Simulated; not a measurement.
# Pb2Na4In2K4, PBE with spin-orbit coupling: a self-consistent calculation at fixed positions

Program: an electronic-structure code (development build), plane waves with its own PAW datasets. The cell is a known structure type with other elements put in, at an estimated volume. It was generated, and needn't be a real material.

## Input

Lengths are in Å, energies in eV and positions fractional. Keys for the starting density, mixing and convergence are left out.

```yaml
crystal:
  lattice:
    - [0.0, 0.0, 7.049497]
    - [7.037025, 0.0, 0.0]
    - [3.518512, 7.944441, -3.524748]
  atoms:
    - { symbol: Pb, position: [0.25, 0.0, 0.0] }
    - { symbol: Pb, position: [0.75, 0.0, 0.0] }
    - { symbol: Na, position: [0.60102, 0.61508, 0.20204] }
    - { symbol: Na, position: [0.39898, 0.38492, 0.79796] }
    - { symbol: Na, position: [0.89898, 0.81712, 0.79796] }
    - { symbol: Na, position: [0.10102, 0.18288, 0.20204] }
    - { symbol: In, position: [0.75, 0.5, 0.0] }
    - { symbol: In, position: [0.25, 0.5, 0.0] }
    - { symbol: K, position: [0.8239, 0.41513, 0.6478] }
    - { symbol: K, position: [0.1761, 0.58487, 0.3522] }
    - { symbol: K, position: [0.6761, 0.06293, 0.3522] }
    - { symbol: K, position: [0.3239, 0.93707, 0.6478] }
kpoints:
  mp_grid: { grid: [3, 3, 3], shift: [0.0, 0.0, 0.5] }
magnetization:
  noncollinear: true
  spin_orbit: true
scf:
  occupations: { method: fermi_dirac }
hamiltonian:
  pseudopotentials: { kind: paw_fr }
  xc: pbe
basis:
  ecutwfc: 420
```

## Result

- Free energy: -47185.9602 eV per cell, -3932.1633 eV per atom (its zero depends on the PAW datasets)
- Energy extrapolated to zero smearing: -47185.8520 eV per cell
- Valence electrons: 126
- k-points at the start of the run: 27 (the crystal's symmetry wasn't imposed)
- Spin: spinor wavefunctions, with every site's spin moment under 0.01 μB

Electrons near each atom are the smooth valence density's integral over a sphere (radii in Å: Pb 1.40, Na 1.40, In 1.40, K 1.40). The spheres may overlap, only waves up to 11 Å⁻¹ are summed, and the values aren't ionic charges.

| Atom | Electrons |
|---|---|
| Pb 1 | 12.08 |
| Pb 2 | 12.08 |
| Na 3 | 8.41 |
| Na 4 | 8.41 |
| Na 5 | 8.41 |
| Na 6 | 8.41 |
| In 7 | 11.46 |
| In 8 | 11.46 |
| K 9 | 7.84 |
| K 10 | 7.84 |
| K 11 | 7.84 |
| K 12 | 7.84 |

Long-wave Fourier components of the smooth valence density, as its integral over the cell times exp(-iG·r), in electrons:

| h k l | d, Å | Re | Im |
|---|---|---|---|
| 0 0 1 | 7.944 | 40.2 | 0.00 |
| 0 1 0 | 6.434 | -3.27 | 0.00 |
| 0 1 1 | 6.434 | -3.27 | 0.00 |
| 0 1 -1 | 4.232 | 1.06 | 0.00 |
| 0 1 2 | 4.232 | 1.06 | 0.00 |
| 1 -1 0 | 4.220 | 7.35 | 0.00 |
| 1 1 -1 | 4.220 | 7.35 | 0.00 |
| 1 1 1 | 4.220 | -7.35 | 0.00 |
| 1 -1 -2 | 4.220 | -7.35 | 0.00 |
| 0 0 2 | 3.972 | 6.17 | 0.00 |
| 2 0 -1 | 3.525 | 16.1 | 0.00 |
| 0 2 1 | 3.518 | -13.4 | 0.00 |
| 2 0 0 | 3.222 | -36.7 | 0.00 |
| 2 0 -2 | 3.222 | -36.7 | 0.00 |

This state isn't known to be the ground state.
